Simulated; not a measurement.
# Ba3P3Sr3, a composed functional: a self-consistent calculation at fixed positions

Program: an electronic-structure code (development build), plane waves with its own PAW datasets. The cell is a known structure type with other elements put in, at an estimated volume. It was generated, and needn't be a real material.

## Input

Lengths are in Å, energies in eV and positions fractional. Keys for the starting density, mixing and convergence are left out.

```yaml
crystal:
  lattice:
    - [4.157841, 7.20159, 0.0]
    - [-4.157841, 7.20159, 0.0]
    - [0.0, 0.0, 4.897246]
  atoms:
    - { symbol: Ba, position: [0.58525, 0.41475, 0.5] }
    - { symbol: Ba, position: [0.41475, 0.0, 0.5] }
    - { symbol: Ba, position: [0.0, 0.58525, 0.5] }
    - { symbol: P, position: [0.33333, 0.33334, 0.0] }
    - { symbol: P, position: [0.66667, 0.66666, 0.0] }
    - { symbol: Sr, position: [0.238, 0.762, 0.0] }
    - { symbol: Sr, position: [0.762, 0.0, 0.0] }
    - { symbol: Sr, position: [0.0, 0.238, 0.0] }
    - { symbol: P, position: [0.0, 0.0, 0.5] }
kpoints:
  mp_grid: { grid: [3, 3, 4], shift: [0.0, 0.0, 0.0] }
magnetization:
  spin_polarized: false
scf:
  occupations: { method: fermi_dirac }
  lower_state_search: "off"
hamiltonian:
  pseudopotentials: { kind: paw }
  xc:
    exchange: { pbe: { weight: 1.0, kappa: 0.782, mu: 0.1324 } }
    correlation: lda
basis:
  ecutwfc: 420
```

## Result

- Free energy: -30647.0310 eV per cell, -3405.2257 eV per atom (its zero depends on the PAW datasets)
- Energy extrapolated to zero smearing: -30646.8313 eV per cell
- Valence electrons: 75
- k-points at the start of the run: 9
- Spin: not polarised

Electrons near each atom are the smooth valence density's integral over a sphere (radii in Å: Ba 1.40, P 1.39, Sr 1.40). The spheres may overlap, only waves up to 11 Å⁻¹ are summed, and the values aren't ionic charges.

| Atom | Electrons |
|---|---|
| Ba 1 | 7.41 |
| Ba 2 | 7.41 |
| Ba 3 | 7.41 |
| P 4 | 4.33 |
| P 5 | 4.33 |
| Sr 6 | 8.12 |
| Sr 7 | 8.12 |
| Sr 8 | 8.12 |
| P 9 | 4.43 |

Long-wave Fourier components of the smooth valence density, as its integral over the cell times exp(-iG·r), in electrons:

| h k l | d, Å | Re | Im |
|---|---|---|---|
| 0 1 0 | 7.202 | 3.85 | 0.00 |
| 1 0 0 | 7.202 | 3.85 | 0.00 |
| 1 1 0 | 7.202 | 3.85 | 0.00 |
| 0 0 1 | 4.897 | 5.84 | 0.00 |
| 1 -1 0 | 4.158 | -2.45 | 1.31 |
| 1 2 0 | 4.158 | -2.45 | 1.31 |
| 2 1 0 | 4.158 | -2.45 | -1.31 |
| 0 1 1 | 4.050 | 4.74 | 0.00 |
| 0 1 -1 | 4.050 | 4.74 | 0.00 |
| 1 0 1 | 4.050 | 4.74 | 0.00 |
| 1 0 -1 | 4.050 | 4.74 | 0.00 |
| 1 1 1 | 4.050 | 4.74 | 0.00 |
| 1 1 -1 | 4.050 | 4.74 | 0.00 |
| 0 2 0 | 3.601 | 3.50 | 0.00 |

This state isn't known to be the ground state.
